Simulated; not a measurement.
# Nb2Br8, HSE06: a self-consistent calculation at fixed positions

Program: an electronic-structure code (development build), plane waves with its own PAW datasets. The cell is strained, with displaced atoms. It was generated, and needn't be a real material.

## Input

Lengths are in Å, energies in eV and positions fractional. Keys for the starting density, mixing and convergence are left out.

```yaml
crystal:
  lattice:
    - [0.11365, 7.363434, -0.007718]
    - [4.086108, -3.621466, 4.80973]
    - [4.531338, 3.757741, -4.782103]
  atoms:
    - { symbol: Nb, position: [0.253314, 0.013678, 0.976392] }
    - { symbol: Nb, position: [0.797827, 0.010052, 0.019382] }
    - { symbol: Br, position: [0.222337, 0.234506, 0.833756] }
    - { symbol: Br, position: [0.773673, 0.685302, 0.157142] }
    - { symbol: Br, position: [0.348895, 0.761795, 0.705869] }
    - { symbol: Br, position: [0.240026, 0.268583, 0.322885] }
    - { symbol: Br, position: [0.736933, 0.251948, 0.311308] }
    - { symbol: Br, position: [0.784118, 0.778372, 0.688867] }
    - { symbol: Br, position: [0.723265, 0.240416, 0.794843] }
    - { symbol: Br, position: [0.325563, 0.832082, 0.180348] }
kpoints:
  mp_grid: { grid: [2, 2, 2], shift: [0, 0, 0] }
magnetization:
  spin_polarized: false
scf:
  occupations: { method: fermi_dirac }
hamiltonian:
  pseudopotentials: { kind: paw }
  xc: hse06
basis:
  ecutwfc: 420
```

## Result

The hybrid ran on the mesh above. Its free energy and density were then corrected to a 3×3×3 mesh, by adding the change that a PBE run showed between the two meshes.

- Free energy: -31396.3683 eV per cell, -3139.6368 eV per atom (its zero depends on the PAW datasets)
- Valence electrons: 82
- k-points at the start of the run: 8
- Spin: not polarised

Electrons near each atom are the smooth valence density's integral over a sphere (radii in Å: Nb 1.40, Br 1.40). The spheres may overlap, only waves up to 11 Å⁻¹ are summed, and the values aren't ionic charges.

| Atom | Electrons |
|---|---|
| Nb 1 | 11.21 |
| Nb 2 | 11.12 |
| Br 3 | 6.27 |
| Br 4 | 6.00 |
| Br 5 | 6.18 |
| Br 6 | 6.07 |
| Br 7 | 6.17 |
| Br 8 | 6.10 |
| Br 9 | 6.04 |
| Br 10 | 6.12 |

Long-wave Fourier components of the smooth valence density, as its integral over the cell times exp(-iG·r), in electrons:

| h k l | d, Å | Re | Im |
|---|---|---|---|
| 0 0 1 | 6.507 | 23.2 | 1.07 |
| 0 1 0 | 6.308 | 23.7 | -2.77 |
| 1 -1 1 | 5.844 | 1.67 | -1.82 |
| 1 0 0 | 5.832 | -0.89 | 1.03 |
| 1 0 1 | 5.683 | 4.31 | -1.79 |
| 1 -1 0 | 5.511 | 3.01 | -0.45 |
| 0 1 -1 | 4.793 | 20.5 | -2.16 |
| 0 1 1 | 4.305 | 16.1 | 1.92 |
| 1 -1 2 | 3.705 | 8.33 | -0.39 |
| 2 -1 1 | 3.680 | -12.5 | 5.95 |
| 1 0 -1 | 3.650 | 0.91 | -0.27 |
| 1 1 0 | 3.624 | -0.17 | -5.24 |
| 1 -2 1 | 3.584 | 3.36 | 8.62 |
| 1 0 2 | 3.541 | 12.0 | -0.40 |

This state isn't known to be the ground state.
